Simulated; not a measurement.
# EuFCl, HSE06: a self-consistent calculation at fixed positions

Program: an electronic-structure code (development build), plane waves with its own PAW datasets. The system is an isolated atom, molecule or cluster in a periodic box.

## Input

Lengths are in Å, energies in eV and positions fractional. Keys for the starting density, mixing and convergence are left out.

```yaml
crystal:
  lattice:
    - [17.701549, 0.0, 0.0]
    - [0.0, 17.701549, 0.0]
    - [0.0, 0.0, 17.701549]
  atoms:
    - { symbol: Eu, position: [0.5, 0.5, 0.5] }
    - { symbol: F, position: [0.5, 0.5, 0.647710684] }
    - { symbol: Cl, position: [0.5, 0.5, 0.32896579] }
kpoints:
  mp_grid: { grid: [1, 1, 1], shift: [0, 0, 0] }
magnetization:
  spin_polarized: false
scf:
  occupations: { method: fermi_dirac }
hamiltonian:
  pseudopotentials: { kind: paw }
  xc: hse06
total_charge: 1
basis:
  ecutwfc: 420
```

## Result

- Free energy: -10642.6935 eV per cell, -3547.5645 eV per atom (its zero depends on the PAW datasets)
- Valence electrons: 30
- Spin: not polarised

Electrons near each atom are the smooth valence density's integral over a sphere (radii in Å: Eu 1.40, F 0.96, Cl 1.28). The spheres may overlap, only waves up to 11 Å⁻¹ are summed, and the values aren't ionic charges.

| Atom | Electrons |
|---|---|
| Eu 1 | 14.26 |
| F 2 | 6.56 |
| Cl 3 | 6.02 |

Long-wave Fourier components of the smooth valence density, as its integral over the cell times exp(-iG·r), in electrons:

| h k l | d, Å | Re | Im |
|---|---|---|---|
| 0 0 1 | 17.701 | -22.9 | -0.36 |
| 0 1 0 | 17.701 | -29.6 | 0.00 |
| 1 0 0 | 17.701 | -29.6 | 0.00 |
| 0 1 1 | 12.517 | 22.5 | 0.28 |
| 0 1 -1 | 12.517 | 22.5 | -0.28 |
| 1 0 1 | 12.517 | 22.5 | 0.28 |
| 1 0 -1 | 12.517 | 22.5 | -0.28 |
| 1 1 0 | 12.517 | 29.1 | 0.00 |
| 1 -1 0 | 12.517 | 29.1 | 0.00 |
| 1 1 1 | 10.220 | -22.2 | -0.20 |
| 1 1 -1 | 10.220 | -22.2 | 0.20 |
| 1 -1 1 | 10.220 | -22.2 | -0.20 |
| 1 -1 -1 | 10.220 | -22.2 | 0.20 |
| 0 0 2 | 8.851 | 8.63 | -1.17 |

This state isn't known to be the ground state.
